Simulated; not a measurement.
# La2NiO4, r2SCAN with spin-orbit coupling: a self-consistent calculation at fixed positions

Program: an electronic-structure code (development build), plane waves with its own PAW datasets. The cell is a known structure type with other elements put in, then strained and with its atoms displaced. It was generated, and needn't be a real material.

## Input

Lengths are in Å, energies in eV and positions fractional. Keys for the starting density, mixing and convergence are left out.

```yaml
crystal:
  lattice:
    - [-0.008405, 3.826841, 0.054376]
    - [3.833833, -0.008405, 0.012583]
    - [1.893629, 1.826746, -5.866288]
  atoms:
    - { symbol: La, position: [0.355663, 0.391633, 0.2965] }
    - { symbol: La, position: [0.610115, 0.612687, 0.716339] }
    - { symbol: Ni, position: [0.95673, 0.972824, 0.037989], spin: 2, spin_axis: [0.29453, 0.28413, -0.91243] }
    - { symbol: O, position: [0.763576, 0.271012, 0.482676] }
    - { symbol: O, position: [0.240057, 0.768062, 0.512213] }
    - { symbol: O, position: [0.501482, 0.016182, 0.000796] }
    - { symbol: O, position: [0.958073, 0.464051, 0.992841] }
kpoints:
  mp_grid: { grid: [5, 5, 3], shift: [0.5, 0.0, 0.0] }
magnetization:
  noncollinear: true
  spin_orbit: true
scf:
  occupations: { method: fermi_dirac }
hamiltonian:
  pseudopotentials: { kind: paw_fr }
  xc: r2scan
basis:
  ecutwfc: 500
```

## Result

- Free energy: -20627.3479 eV per cell, -2946.7640 eV per atom (its zero depends on the PAW datasets)
- Energy extrapolated to zero smearing: -20627.3211 eV per cell
- Valence electrons: 64
- k-points at the start of the run: 75
- Spin: spinor wavefunctions
- Total spin moment of the cell: about (0.0, 0.0, 0.0) μB

Electrons near each atom are the smooth valence density's integral over a sphere (radii in Å: La 1.40, Ni 1.38, O 0.95). The spheres may overlap, only waves up to 11 Å⁻¹ are summed, and the values aren't ionic charges. The spin moments are the program's own, under a smooth weight round each atom that overlaps its neighbours', so an atom can show some of a neighbour's spin and they needn't add up to the total.

| Atom | Electrons | Spin moment (x, y, z), μB |
|---|---|---|
| La 1 | 8.59 | 0.00, 0.00, 0.00 |
| La 2 | 8.52 | 0.00, 0.00, 0.00 |
| Ni 3 | 18.28 | 0.01, 0.01, -0.03 |
| O 4 | 5.85 | 0.00, 0.00, 0.00 |
| O 5 | 5.84 | 0.00, 0.00, 0.00 |
| O 6 | 5.78 | 0.00, 0.00, 0.00 |
| O 7 | 5.77 | 0.00, 0.00, 0.00 |

Long-wave Fourier components of the smooth valence density, as its integral over the cell times exp(-iG·r), in electrons:

| h k l | d, Å | Re | Im |
|---|---|---|---|
| 0 0 1 | 5.898 | 11.8 | -3.70 |
| 1 0 0 | 3.670 | 7.06 | 4.48 |
| 0 1 0 | 3.653 | 5.98 | 1.01 |
| 0 1 1 | 3.639 | 9.18 | -2.54 |
| 1 0 1 | 3.609 | 8.89 | 1.69 |
| 0 0 2 | 2.949 | 22.7 | -4.92 |
| 1 0 -1 | 2.781 | 15.9 | 8.26 |
| 0 1 -1 | 2.754 | 18.5 | 4.00 |
| 0 1 2 | 2.736 | 20.7 | -6.48 |
| 1 -1 0 | 2.714 | 2.61 | 0.64 |
| 1 0 2 | 2.704 | 17.8 | -0.94 |
| 1 1 1 | 2.702 | 2.67 | 2.31 |
| 1 -1 -1 | 2.480 | 9.65 | 4.20 |
| 1 1 0 | 2.480 | 12.0 | 2.84 |

This state isn't known to be the ground state.
